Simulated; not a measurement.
# N2In4F2, PBEsol with spin-orbit coupling: a self-consistent calculation at fixed positions

Program: an electronic-structure code (development build), plane waves with its own PAW datasets. The cell is a known structure type with other elements put in, at an estimated volume, with no exact symmetry. It was generated, and needn't be a real material.

## Input

Lengths are in Å, energies in eV and positions fractional. Keys for the starting density, mixing and convergence are left out.

```yaml
crystal:
  lattice:
    - [0.00757792, 4.7657224, -0.06205979]
    - [4.77122172, 0.00757792, -0.00171543]
    - [2.39145661, 2.46108823, -5.75848021]
  atoms:
    - { symbol: "N", position: [0.511464, 0.47419, 0.011929] }
    - { symbol: "N", position: [0.235815, 0.737307, 0.506597] }
    - { symbol: In, position: [0.147789, 0.168371, 0.682384] }
    - { symbol: In, position: [0.898889, 0.40435, 0.176688] }
    - { symbol: In, position: [0.578672, 0.082869, 0.827888] }
    - { symbol: In, position: [0.824272, 0.825888, 0.342712] }
    - { symbol: F, position: [0.008033, 0.000682, 0.995372] }
    - { symbol: F, position: [0.728432, 0.236546, 0.517988] }
kpoints:
  mp_grid: { grid: [4, 4, 3], shift: [0.0, 0.5, 0.5] }
magnetization:
  noncollinear: true
  spin_orbit: true
scf:
  occupations: { method: cold, width: 0.2768 }
hamiltonian:
  pseudopotentials: { kind: paw_fr }
  xc: pbesol
basis:
  ecutwfc: 420
```

## Result

- Free energy: -24453.6630 eV per cell, -3056.7079 eV per atom (its zero depends on the PAW datasets)
- Energy extrapolated to zero smearing: -24453.6645 eV per cell
- Valence electrons: 76
- k-points at the start of the run: 24
- Spin: spinor wavefunctions, with every site's spin moment under 0.01 μB

Electrons near each atom are the smooth valence density's integral over a sphere (radii in Å: N 1.02, In 1.40, F 0.96). The spheres may overlap, only waves up to 11 Å⁻¹ are summed, and the values aren't ionic charges.

| Atom | Electrons |
|---|---|
| N 1 | 4.36 |
| N 2 | 4.36 |
| In 3 | 12.07 |
| In 4 | 11.75 |
| In 5 | 12.12 |
| In 6 | 11.71 |
| F 7 | 6.91 |
| F 8 | 6.93 |

Long-wave Fourier components of the smooth valence density, as its integral over the cell times exp(-iG·r), in electrons:

| h k l | d, Å | Re | Im |
|---|---|---|---|
| 0 0 1 | 5.725 | -0.48 | 1.41 |
| 1 0 1 | 4.440 | 11.9 | -11.1 |
| 0 1 1 | 4.405 | 12.4 | 10.9 |
| 0 1 0 | 4.403 | 11.7 | -12.7 |
| 1 0 0 | 4.359 | 10.9 | 13.0 |
| 1 1 1 | 3.377 | 0.14 | -2.26 |
| 1 -1 0 | 3.366 | -0.16 | -0.76 |
| 1 0 2 | 3.017 | -11.9 | -11.3 |
| 0 1 2 | 2.981 | -13.7 | 15.3 |
| 0 1 -1 | 2.979 | -12.6 | -15.3 |
| 1 0 -1 | 2.942 | -12.9 | 9.90 |
| 1 1 2 | 2.933 | 3.20 | -0.15 |
| 1 -1 1 | 2.925 | 2.37 | -1.55 |
| 1 1 0 | 2.885 | 3.40 | 0.24 |

This state isn't known to be the ground state.
